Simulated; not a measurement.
# Ge2Au2La2, PBEsol: a self-consistent calculation at fixed positions

Program: an electronic-structure code (development build), plane waves with its own PAW datasets. The cell is a known structure type with other elements put in, at an estimated volume. It was generated, and needn't be a real material.

## Input

Lengths are in Å, energies in eV and positions fractional. Keys for the starting density, mixing and convergence are left out.

```yaml
crystal:
  lattice:
    - [2.24632, 3.89074, 0.0]
    - [-2.24632, 3.89074, 0.0]
    - [0.0, 0.0, 7.782466]
  atoms:
    - { symbol: Ge, position: [0.3333, 0.3334, 0.4582] }
    - { symbol: Ge, position: [0.6666, 0.6667, 0.9582] }
    - { symbol: Au, position: [0.3333, 0.3334, 0.0014] }
    - { symbol: Au, position: [0.6666, 0.6667, 0.5014] }
    - { symbol: La, position: [0.0, 0.0, 0.25] }
    - { symbol: La, position: [0.0, 0.0, 0.75] }
kpoints:
  mp_grid: { grid: [5, 5, 3], shift: [0.0, 0.0, 0.0] }
magnetization:
  spin_polarized: false
scf:
  occupations: { method: cold, width: 0.0726 }
  lower_state_search: "off"
hamiltonian:
  pseudopotentials: { kind: paw }
  xc: pbesol
basis:
  ecutwfc: 420
```

## Result

- Free energy: -46849.0844 eV per cell, -7808.1807 eV per atom (its zero depends on the PAW datasets)
- Energy extrapolated to zero smearing: -46849.0845 eV per cell
- Valence electrons: 88
- k-points at the start of the run: 24
- Spin: not polarised

Electrons near each atom are the smooth valence density's integral over a sphere (radii in Å: Ge 1.40, Au 1.40, La 1.40). The spheres may overlap, only waves up to 11 Å⁻¹ are summed, and the values aren't ionic charges.

| Atom | Electrons |
|---|---|
| Ge 1 | 13.12 |
| Ge 2 | 13.12 |
| Au 3 | 17.98 |
| Au 4 | 17.98 |
| La 5 | 8.24 |
| La 6 | 8.24 |

Long-wave Fourier components of the smooth valence density, as its integral over the cell times exp(-iG·r), in electrons:

| h k l | d, Å | Re | Im |
|---|---|---|---|
| 0 0 2 | 3.891 | 35.6 | 10.7 |
| 1 0 0 | 3.891 | -13.7 | -0.01 |
| 0 1 0 | 3.891 | -13.7 | 0.01 |
| 1 1 0 | 3.891 | -13.6 | 0.00 |
| 1 0 1 | 3.480 | -4.99 | -5.22 |
| 1 0 -1 | 3.480 | 4.99 | -5.22 |
| 0 1 1 | 3.480 | -4.99 | -5.22 |
| 0 1 -1 | 3.480 | 4.99 | -5.22 |
| 1 1 1 | 3.480 | 4.99 | 5.22 |
| 1 1 -1 | 3.480 | -4.99 | 5.22 |
| 0 1 2 | 2.751 | -25.4 | -4.44 |
| 0 1 -2 | 2.751 | -25.4 | 4.45 |
| 1 0 2 | 2.751 | -25.4 | -4.45 |
| 1 0 -2 | 2.751 | -25.4 | 4.44 |

This state isn't known to be the ground state.
